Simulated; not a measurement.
# Cu2Bi2S4, r2SCAN: a self-consistent calculation at fixed positions

Program: an electronic-structure code (development build), plane waves with its own PAW datasets. The cell is a known structure type with other elements put in, at an estimated volume. It was generated, and needn't be a real material.

## Input

Lengths are in Å, energies in eV and positions fractional. Keys for the starting density, mixing and convergence are left out.

```yaml
crystal:
  lattice:
    - [0.0, 5.654451, 0.0]
    - [5.654451, 0.0, 0.0]
    - [2.827226, 2.827226, -5.53786]
  atoms:
    - { symbol: Cu, position: [0.0, 0.0, 0.0] }
    - { symbol: Cu, position: [0.75, 0.25, 0.5] }
    - { symbol: Bi, position: [0.5, 0.5, 0.0] }
    - { symbol: Bi, position: [0.25, 0.75, 0.5] }
    - { symbol: S, position: [0.375, 0.37885, 0.75] }
    - { symbol: S, position: [0.62115, 0.125, 0.25] }
    - { symbol: S, position: [0.875, 0.87115, 0.75] }
    - { symbol: S, position: [0.12885, 0.625, 0.25] }
kpoints:
  mp_grid: { grid: [4, 4, 3], shift: [0.5, 0.5, 0.5] }
magnetization:
  spin_polarized: false
scf:
  occupations: { method: fermi_dirac, width: 0.0311 }
  lower_state_search: "off"
hamiltonian:
  pseudopotentials: { kind: paw }
  xc: r2scan
basis:
  ecutwfc: 500
```

## Result

- Free energy: -41705.6931 eV per cell, -5213.2116 eV per atom (its zero depends on the PAW datasets)
- Energy extrapolated to zero smearing: -41705.6931 eV per cell
- Valence electrons: 92
- k-points at the start of the run: 16
- Spin: not polarised

Electrons near each atom are the smooth valence density's integral over a sphere (radii in Å: Cu 1.40, Bi 1.40, S 1.32). The spheres may overlap, only waves up to 11 Å⁻¹ are summed, and the values aren't ionic charges.

| Atom | Electrons |
|---|---|
| Cu 1 | 18.36 |
| Cu 2 | 18.36 |
| Bi 3 | 13.05 |
| Bi 4 | 13.05 |
| S 5 | 5.59 |
| S 6 | 5.59 |
| S 7 | 5.59 |
| S 8 | 5.59 |

Long-wave Fourier components of the smooth valence density, as the integral over the cell of the density times exp(-iG·r), in electrons:

| h k l | d, Å | Re | Im |
|---|---|---|---|
| 0 1 0 | 5.036 | 5.49 | -5.49 |
| 0 1 1 | 5.036 | 5.49 | 5.49 |
| 1 0 0 | 5.036 | 5.49 | 5.49 |
| 1 0 1 | 5.036 | 5.49 | -5.49 |
| 1 -1 -1 | 3.242 | 47.1 | -12.1 |
| 1 -1 1 | 3.242 | 47.1 | 12.1 |
| 1 1 0 | 3.242 | 47.1 | 12.1 |
| 1 1 2 | 3.242 | 47.1 | -12.1 |
| 0 1 2 | 3.091 | 6.77 | -6.77 |
| 0 1 -1 | 3.091 | 6.77 | 6.77 |
| 1 0 2 | 3.091 | 6.77 | 6.77 |
| 1 0 -1 | 3.091 | 6.77 | -6.77 |
| 0 2 1 | 2.827 | 33.8 | 0.00 |
| 2 0 1 | 2.827 | 33.8 | 0.00 |

This state isn't known to be the ground state.
